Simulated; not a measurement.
# SSe5CdPd, a composed functional: a self-consistent calculation at fixed positions

Program: an electronic-structure code (development build), plane waves with its own PAW datasets. The cell is a crystal's, with a point defect. It was generated, and needn't be a real material.

## Input

Lengths are in Å, energies in eV and positions fractional. Keys for the starting density, mixing and convergence are left out.

```yaml
crystal:
  lattice:
    - [6.327701, -0.043018, 0.005696]
    - [-3.201105, 5.569658, -0.039286]
    - [-3.170891, 1.831164, 5.823108]
  atoms:
    - { symbol: S, position: [0.328326, 0.14967, 0.81454] }
    - { symbol: Se, position: [0.947326, 0.468038, 0.755698] }
    - { symbol: Se, position: [0.585159, 0.79918, 0.741866] }
    - { symbol: Se, position: [0.845837, 0.962005, 0.317656] }
    - { symbol: Se, position: [0.134308, 0.572178, 0.285849] }
    - { symbol: Se, position: [0.43387, 0.288118, 0.210146] }
    - { symbol: Cd, position: [0.512931, 0.505512, 0.552275] }
    - { symbol: Pd, position: [0.016484, 0.99973, 0.014103] }
kpoints:
  mp_grid: { grid: [4, 4, 3], shift: [0.5, 0.5, 0.0] }
magnetization:
  spin_polarized: false
scf:
  occupations: { method: gaussian, width: 0.1312 }
  lower_state_search: "off"
hamiltonian:
  pseudopotentials: { kind: paw }
  xc: { exchange: { rpw86: 0.69, rpbe: 0.31 }, correlation: pbe }
basis:
  ecutwfc: 420
```

## Result

- Free energy: -43675.4460 eV per cell, -5459.4308 eV per atom (its zero depends on the PAW datasets)
- Energy extrapolated to zero smearing: -43675.4079 eV per cell
- Valence electrons: 124
- k-points at the start of the run: 24
- Spin: not polarised

Electrons near each atom are the smooth valence density's integral over a sphere (radii in Å: S 1.32, Se 1.40, Cd 1.40, Pd 1.40). The spheres may overlap, only waves up to 11 Å⁻¹ are summed, and the values aren't ionic charges.

| Atom | Electrons |
|---|---|
| S 1 | 5.17 |
| Se 2 | 14.69 |
| Se 3 | 14.77 |
| Se 4 | 14.63 |
| Se 5 | 14.80 |
| Se 6 | 14.67 |
| Cd 7 | 19.14 |
| Pd 8 | 17.18 |

Long-wave Fourier components of the smooth valence density, as its integral over the cell times exp(-iG·r), in electrons:

| h k l | d, Å | Re | Im |
|---|---|---|---|
| 0 0 1 | 5.838 | -4.79 | -3.40 |
| 0 1 0 | 5.309 | -10.7 | 3.30 |
| 1 -1 -1 | 5.260 | 4.62 | -1.25 |
| 1 0 0 | 5.209 | 1.55 | 2.82 |
| 1 -1 0 | 4.692 | 28.5 | 8.57 |
| 0 1 1 | 4.658 | 16.1 | -18.8 |
| 1 0 -1 | 4.647 | 35.4 | 2.96 |
| 0 1 -1 | 3.459 | 33.7 | 2.25 |
| 1 -1 -2 | 3.419 | 39.1 | 2.07 |
| 1 0 1 | 3.408 | 7.34 | -16.2 |
| 1 -2 -1 | 3.212 | 7.24 | 5.56 |
| 1 1 0 | 3.174 | 4.03 | 15.9 |
| 2 -1 -1 | 3.164 | -14.9 | 1.92 |
| 1 -1 1 | 2.970 | -5.34 | -15.9 |

This state isn't known to be the ground state.
